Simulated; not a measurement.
# Pu10Si6, a composed functional: a self-consistent calculation at fixed positions

Program: an electronic-structure code (development build), plane waves with its own PAW datasets. The cell matches entry 2310551 of the Crystallography Open Database, at 1.000 times its volume per atom.

## Input

Lengths are in Å, energies in eV and positions fractional. Keys for the starting density, mixing and convergence are left out.

```yaml
crystal:
  lattice:
    - [-5.7045, 5.7045, 2.724]
    - [5.7045, -5.7045, 2.724]
    - [5.7045, 5.7045, -2.724]
  atoms:
    - { symbol: Pu, position: [0.75, 0.25, 0.5] }
    - { symbol: Pu, position: [0.25, 0.75, 0.5] }
    - { symbol: Pu, position: [0.2208, 0.0855, 0.3063] }
    - { symbol: Pu, position: [0.0855, 0.7792, 0.8647] }
    - { symbol: Pu, position: [0.7792, 0.9145, 0.6937] }
    - { symbol: Pu, position: [0.9145, 0.2208, 0.1353] }
    - { symbol: Pu, position: [0.2792, 0.5855, 0.8647] }
    - { symbol: Pu, position: [0.4145, 0.2792, 0.6937] }
    - { symbol: Pu, position: [0.7208, 0.4145, 0.1353] }
    - { symbol: Pu, position: [0.5855, 0.7208, 0.3063] }
    - { symbol: Si, position: [0.6582, 0.1582, 0.8164] }
    - { symbol: Si, position: [0.1582, 0.3418, 0.5] }
    - { symbol: Si, position: [0.3418, 0.8418, 0.1836] }
    - { symbol: Si, position: [0.8418, 0.6582, 0.5] }
    - { symbol: Si, position: [0.25, 0.25, 0.0] }
    - { symbol: Si, position: [0.75, 0.75, 0.0] }
kpoints:
  mp_grid: { grid: [4, 4, 3], shift: [0.5, 0.5, 0.5] }
magnetization:
  spin_polarized: false
scf:
  occupations: { method: fermi_dirac }
hamiltonian:
  pseudopotentials: { kind: paw }
  xc: { exchange: r2scan, correlation: pbesol }
basis:
  ecutwfc: 500
```

## Result

- Free energy: -154779.9101 eV per cell, -9673.7444 eV per atom (its zero depends on the PAW datasets)
- Energy extrapolated to zero smearing: -154779.2748 eV per cell
- Valence electrons: 184
- k-points at the start of the run: 24 (the crystal's symmetry wasn't imposed)
- Spin: not polarised

Electrons near each atom are the smooth valence density's integral over a sphere (radii in Å: Pu 1.40, Si 1.40). The spheres may overlap, only waves up to 11 Å⁻¹ are summed, and the values aren't ionic charges.

| Atom | Electrons |
|---|---|
| Pu 1 | 13.61 |
| Pu 2 | 13.61 |
| Pu 3 | 13.31 |
| Pu 4 | 13.31 |
| Pu 5 | 13.31 |
| Pu 6 | 13.31 |
| Pu 7 | 13.31 |
| Pu 8 | 13.32 |
| Pu 9 | 13.31 |
| Pu 10 | 13.32 |
| Si 11 | 3.47 |
| Si 12 | 3.48 |
| Si 13 | 3.47 |
| Si 14 | 3.48 |
| Si 15 | 3.49 |
| Si 16 | 3.49 |

Long-wave Fourier components of the smooth valence density, as the integral over the cell of the density times exp(-iG·r), in electrons:

| h k l | d, Å | Re | Im |
|---|---|---|---|
| 0 0 1 | 8.067 | -7.92 | 0.00 |
| 1 -1 0 | 8.067 | -7.90 | 0.00 |
| 1 -1 1 | 5.705 | 3.41 | 0.00 |
| 1 -1 -1 | 5.705 | 3.41 | 0.00 |
| 0 1 0 | 4.916 | -0.04 | 0.00 |
| 1 0 -1 | 4.916 | 0.02 | 0.00 |
| 0 0 2 | 4.034 | -10.1 | 0.00 |
| 2 -2 0 | 4.034 | -10.1 | 0.00 |
| 0 1 1 | 3.724 | -20.1 | 0.00 |
| 0 1 -2 | 3.724 | 20.1 | 0.00 |
| 1 0 1 | 3.724 | 20.0 | 0.00 |
| 1 0 -2 | 3.724 | -20.0 | 0.00 |
| 1 -2 0 | 3.724 | 20.1 | 0.00 |
| 1 -2 1 | 3.724 | -20.0 | 0.00 |

This state isn't known to be the ground state.
